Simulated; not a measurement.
# Th3Ga3, HSE06: a self-consistent calculation at fixed positions

Program: an electronic-structure code (development build), plane waves with its own PAW datasets. The cell is a known structure type with other elements put in, at an estimated volume. It was generated, and needn't be a real material.

## Input

Lengths are in Å, energies in eV and positions fractional. Keys for the starting density, mixing and convergence are left out.

```yaml
crystal:
  lattice:
    - [5.663378, 0.0, 0.0]
    - [0.0, 3.483471, 0.0]
    - [-2.12288, 0.0, 8.208568]
  atoms:
    - { symbol: Th, position: [0.263, 0.5, 0.336] }
    - { symbol: Th, position: [0.737, 0.5, 0.664] }
    - { symbol: Ga, position: [0.234, 0.0, 0.66] }
    - { symbol: Ga, position: [0.766, 0.0, 0.34] }
    - { symbol: Th, position: [0.5, 0.5, 0.0] }
    - { symbol: Ga, position: [0.0, 0.0, 0.0] }
kpoints:
  mp_grid: { grid: [2, 3, 1], shift: [0, 0, 0] }
magnetization:
  spin_polarized: false
scf:
  occupations: { method: gaussian, width: 0.0137 }
hamiltonian:
  pseudopotentials: { kind: paw }
  xc: hse06
basis:
  ecutwfc: 420
```

## Result

The hybrid ran on the mesh above. Its free energy and density were then corrected to a 4×5×3 mesh, by adding the change that a PBE run showed between the two meshes.

- Free energy: -51060.3922 eV per cell, -8510.0654 eV per atom (its zero depends on the PAW datasets)
- Valence electrons: 75
- k-points at the start of the run: 4
- Spin: not polarised

Electrons near each atom are the smooth valence density's integral over a sphere (radii in Å: Th 1.40, Ga 1.40). The spheres may overlap, only waves up to 11 Å⁻¹ are summed, and the values aren't ionic charges.

| Atom | Electrons |
|---|---|
| Th 1 | 8.50 |
| Th 2 | 8.50 |
| Ga 3 | 11.88 |
| Ga 4 | 11.88 |
| Th 5 | 8.47 |
| Ga 6 | 11.85 |

Long-wave Fourier components of the smooth valence density, as its integral over the cell times exp(-iG·r), in electrons:

| h k l | d, Å | Re | Im |
|---|---|---|---|
| 0 0 1 | 8.209 | -1.18 | 0.00 |
| 1 0 0 | 5.483 | 4.12 | 0.00 |
| 1 0 -1 | 5.200 | -2.63 | 0.00 |
| 1 0 1 | 4.109 | 10.7 | 0.00 |
| 0 0 2 | 4.104 | 1.91 | 0.00 |
| 1 0 -2 | 3.770 | 12.8 | 0.00 |
| 0 1 0 | 3.483 | 14.9 | 0.00 |
| 0 1 1 | 3.207 | -0.52 | 0.00 |
| 0 1 -1 | 3.207 | -0.52 | 0.00 |
| 1 0 2 | 2.950 | -5.11 | 0.00 |
| 1 1 0 | 2.940 | 14.8 | 0.00 |
| 1 -1 0 | 2.940 | 14.8 | 0.00 |
| 1 1 -1 | 2.894 | -9.72 | 0.00 |
| 1 -1 -1 | 2.894 | -9.72 | 0.00 |

This state isn't known to be the ground state.
